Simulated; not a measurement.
# F12HgCeBiNa, LDA: a self-consistent calculation at fixed positions

Program: an electronic-structure code (development build), plane waves with its own PAW datasets. The cell is a stack of two films. It was generated, and needn't be a real material.

## Input

Lengths are in Å, energies in eV and positions fractional. Keys for the starting density, mixing and convergence are left out.

```yaml
crystal:
  lattice:
    - [5.865581, -0.036492, 0.009043]
    - [-2.663794, -5.104787, 0.014339]
    - [0.01458, -0.034255, 9.437213]
  atoms:
    - { symbol: F, position: [0.439825, 0.119046, 0.129754] }
    - { symbol: F, position: [0.981034, 0.146553, 0.249974] }
    - { symbol: F, position: [0.560771, 0.268581, 0.457676] }
    - { symbol: F, position: [0.587477, 0.661202, 0.166087] }
    - { symbol: F, position: [0.061702, 0.641563, 0.065074] }
    - { symbol: F, position: [0.070328, 0.771808, 0.347969] }
    - { symbol: Hg, position: [0.014222, 0.875562, 0.157198] }
    - { symbol: Ce, position: [0.321159, 0.535255, 0.398941] }
    - { symbol: Bi, position: [0.71828, 0.966932, 0.941083] }
    - { symbol: Na, position: [0.353379, 0.282539, 0.691561] }
    - { symbol: F, position: [0.112124, 0.598633, 0.655489] }
    - { symbol: F, position: [0.941499, 0.41319, 0.950776] }
    - { symbol: F, position: [0.016781, 0.987223, 0.837959] }
    - { symbol: F, position: [0.584558, 0.014351, 0.741556] }
    - { symbol: F, position: [0.475946, 0.559134, 0.925236] }
    - { symbol: F, position: [0.743673, 0.676792, 0.538643] }
kpoints:
  mp_grid: { grid: [4, 4, 2], shift: [0.5, 0.5, 0.0] }
magnetization:
  spin_polarized: false
scf:
  occupations: { method: fermi_dirac }
  lower_state_search: "off"
hamiltonian:
  pseudopotentials: { kind: paw }
  xc: lda
basis:
  ecutwfc: 420
```

## Result

- Free energy: -42989.0987 eV per cell, -2686.8187 eV per atom (its zero depends on the PAW datasets)
- Energy extrapolated to zero smearing: -42988.9276 eV per cell
- Valence electrons: 140
- k-points at the start of the run: 16
- Spin: not polarised

Electrons near each atom are the smooth valence density's integral over a sphere (radii in Å: F 0.96, Hg 1.40, Ce 1.40, Bi 1.40, Na 1.40). The spheres may overlap, only waves up to 11 Å⁻¹ are summed, and the values aren't ionic charges.

| Atom | Electrons |
|---|---|
| F 1 | 6.55 |
| F 2 | 6.73 |
| F 3 | 6.53 |
| F 4 | 6.62 |
| F 5 | 6.84 |
| F 6 | 6.69 |
| Hg 7 | 19.57 |
| Ce 8 | 8.93 |
| Bi 9 | 12.88 |
| Na 10 | 8.16 |
| F 11 | 6.48 |
| F 12 | 6.58 |
| F 13 | 6.71 |
| F 14 | 6.62 |
| F 15 | 6.62 |
| F 16 | 6.50 |

Long-wave Fourier components of the smooth valence density, as its integral over the cell times exp(-iG·r), in electrons:

| h k l | d, Å | Re | Im |
|---|---|---|---|
| 0 0 1 | 9.437 | 20.8 | -11.5 |
| 1 0 0 | 5.217 | 11.6 | 1.67 |
| 0 1 0 | 5.121 | 7.98 | 17.5 |
| 1 -1 0 | 4.960 | 15.5 | -6.23 |
| 0 0 2 | 4.718 | -0.99 | -7.79 |
| 1 0 1 | 4.577 | 8.02 | -5.64 |
| 1 0 -1 | 4.554 | 17.6 | 26.4 |
| 0 1 1 | 4.515 | 32.1 | 3.98 |
| 0 1 -1 | 4.488 | 4.77 | 11.4 |
| 1 -1 -1 | 4.393 | 15.2 | 17.0 |
| 1 -1 1 | 4.388 | -12.7 | -0.18 |
| 1 0 2 | 3.510 | -14.8 | 8.97 |
| 1 0 -2 | 3.489 | -2.55 | 18.8 |
| 0 1 2 | 3.483 | -11.5 | 1.01 |

This state isn't known to be the ground state.
